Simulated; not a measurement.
# Ir2O6NaOs, a composed functional: a self-consistent calculation at fixed positions

Program: an electronic-structure code (development build), plane waves with its own PAW datasets. The cell is a known structure type with other elements put in, at an estimated volume. It was generated, and needn't be a real material.

## Input

Lengths are in Å, energies in eV and positions fractional. Keys for the starting density, mixing and convergence are left out.

```yaml
crystal:
  lattice:
    - [0.0, 3.68645348, 3.68645348]
    - [3.68645348, 0.0, 3.68645348]
    - [3.68645348, 3.68645348, 0.0]
  atoms:
    - { symbol: Ir, position: [0.25, 0.25, 0.25] }
    - { symbol: Ir, position: [0.75, 0.75, 0.75] }
    - { symbol: O, position: [0.7744, 0.2256, 0.2256] }
    - { symbol: O, position: [0.2256, 0.7744, 0.2256] }
    - { symbol: O, position: [0.2256, 0.7744, 0.7744] }
    - { symbol: O, position: [0.7744, 0.2256, 0.7744] }
    - { symbol: O, position: [0.2256, 0.2256, 0.7744] }
    - { symbol: O, position: [0.7744, 0.7744, 0.2256] }
    - { symbol: Na, position: [0.5, 0.5, 0.5] }
    - { symbol: Os, position: [0.0, 0.0, 0.0] }
kpoints:
  mp_grid: { grid: [4, 4, 4], shift: [0.0, 0.0, 0.0] }
magnetization:
  spin_polarized: false
scf:
  occupations: { method: fermi_dirac }
  lower_state_search: "off"
hamiltonian:
  pseudopotentials: { kind: paw }
  xc: { exchange: rpbe, correlation: lda }
basis:
  ecutwfc: 420
```

## Result

- Free energy: -40500.4066 eV per cell, -4050.0407 eV per atom (its zero depends on the PAW datasets)
- Energy extrapolated to zero smearing: -40500.1952 eV per cell
- Valence electrons: 95
- k-points at the start of the run: 8
- Spin: not polarised

Electrons near each atom are the smooth valence density's integral over a sphere (radii in Å: Ir 1.40, O 0.95, Na 1.40, Os 1.40). The spheres may overlap, only waves up to 11 Å⁻¹ are summed, and the values aren't ionic charges.

| Atom | Electrons |
|---|---|
| Ir 1 | 15.40 |
| Ir 2 | 15.40 |
| O 3 | 6.00 |
| O 4 | 6.00 |
| O 5 | 6.00 |
| O 6 | 6.00 |
| O 7 | 6.00 |
| O 8 | 6.00 |
| Na 9 | 9.58 |
| Os 10 | 20.03 |

Long-wave Fourier components of the smooth valence density, as its integral over the cell times exp(-iG·r), in electrons:

| h k l | d, Å | Re | Im |
|---|---|---|---|
| 0 0 1 | 4.257 | 8.60 | 0.00 |
| 0 1 0 | 4.257 | 8.60 | 0.00 |
| 1 0 0 | 4.257 | 8.60 | 0.00 |
| 1 1 1 | 4.257 | 8.60 | 0.00 |
| 0 1 1 | 3.687 | 4.74 | 0.00 |
| 1 0 1 | 3.687 | 4.74 | 0.00 |
| 1 1 0 | 3.687 | 4.74 | 0.00 |
| 0 1 -1 | 2.607 | 23.7 | 0.00 |
| 1 0 -1 | 2.607 | 23.7 | 0.00 |
| 1 1 2 | 2.607 | 23.7 | 0.00 |
| 1 -1 0 | 2.607 | 23.7 | 0.00 |
| 1 2 1 | 2.607 | 23.7 | 0.00 |
| 2 1 1 | 2.607 | 23.7 | 0.00 |
| 0 1 2 | 2.223 | -0.57 | 0.00 |

This state isn't known to be the ground state.
